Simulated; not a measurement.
# Tl2O6Pd2, PBE: a self-consistent calculation at fixed positions

Program: an electronic-structure code (development build), plane waves with its own PAW datasets. The cell is a known structure type with other elements put in, then strained and with its atoms displaced. It was generated, and needn't be a real material.

## Input

Lengths are in Å, energies in eV and positions fractional. Keys for the starting density, mixing and convergence are left out.

```yaml
crystal:
  lattice:
    - [5.7835, 0.00149, -0.000257]
    - [-2.890459, 4.981523, -0.005649]
    - [-0.001073, -3.327026, 4.79552]
  atoms:
    - { symbol: Tl, position: [0.004468, 0.004345, 0.013835] }
    - { symbol: Tl, position: [0.50858, 0.013943, 0.516943] }
    - { symbol: O, position: [0.81458, 0.519279, 0.758896] }
    - { symbol: O, position: [0.235122, 0.044345, 0.75113] }
    - { symbol: O, position: [0.692251, 0.926692, 0.741433] }
    - { symbol: O, position: [0.730748, 0.944869, 0.253903] }
    - { symbol: O, position: [0.20054, 0.508133, 0.251158] }
    - { symbol: O, position: [0.310699, 0.04788, 0.244197] }
    - { symbol: Pd, position: [0.255108, 0.505916, 0.755209] }
    - { symbol: Pd, position: [0.735421, 0.490172, 0.244624] }
kpoints:
  mp_grid: { grid: [4, 5, 4], shift: [0.5, 0.5, 0.5] }
magnetization:
  spin_polarized: false
scf:
  occupations: { method: fermi_dirac }
  lower_state_search: "off"
hamiltonian:
  pseudopotentials: { kind: paw }
  xc: pbe
basis:
  ecutwfc: 420
```

## Result

- Free energy: -40218.2121 eV per cell, -4021.8212 eV per atom (its zero depends on the PAW datasets)
- Energy extrapolated to zero smearing: -40217.8939 eV per cell
- Valence electrons: 98
- k-points at the start of the run: 40
- Spin: not polarised

Electrons near each atom are the smooth valence density's integral over a sphere (radii in Å: Tl 1.40, O 0.95, Pd 1.40). The spheres may overlap, only waves up to 11 Å⁻¹ are summed, and the values aren't ionic charges.

| Atom | Electrons |
|---|---|
| Tl 1 | 11.82 |
| Tl 2 | 11.79 |
| O 3 | 5.57 |
| O 4 | 5.54 |
| O 5 | 5.53 |
| O 6 | 5.55 |
| O 7 | 5.53 |
| O 8 | 5.55 |
| Pd 9 | 16.62 |
| Pd 10 | 16.62 |

Long-wave Fourier components of the smooth valence density, as its integral over the cell times exp(-iG·r), in electrons:

| h k l | d, Å | Re | Im |
|---|---|---|---|
| 0 0 1 | 4.792 | 1.08 | 0.18 |
| 1 0 0 | 4.723 | -2.11 | 0.04 |
| 1 -1 0 | 4.722 | 0.20 | -0.23 |
| 0 1 -1 | 4.711 | 1.09 | 0.35 |
| 1 0 -1 | 4.109 | -1.13 | -1.77 |
| 1 -1 1 | 4.107 | -1.05 | -0.83 |
| 0 1 0 | 4.090 | -1.19 | 0.62 |
| 0 1 -2 | 2.918 | 28.0 | 1.42 |
| 1 0 1 | 2.917 | 28.1 | -0.01 |
| 1 -1 -1 | 2.917 | 27.7 | -0.57 |
| 2 -1 0 | 2.892 | 26.0 | -0.01 |
| 1 1 -1 | 2.881 | 25.7 | 0.62 |
| 1 -2 1 | 2.880 | 26.3 | 0.23 |
| 1 0 -2 | 2.494 | 0.47 | -0.35 |

This state isn't known to be the ground state.
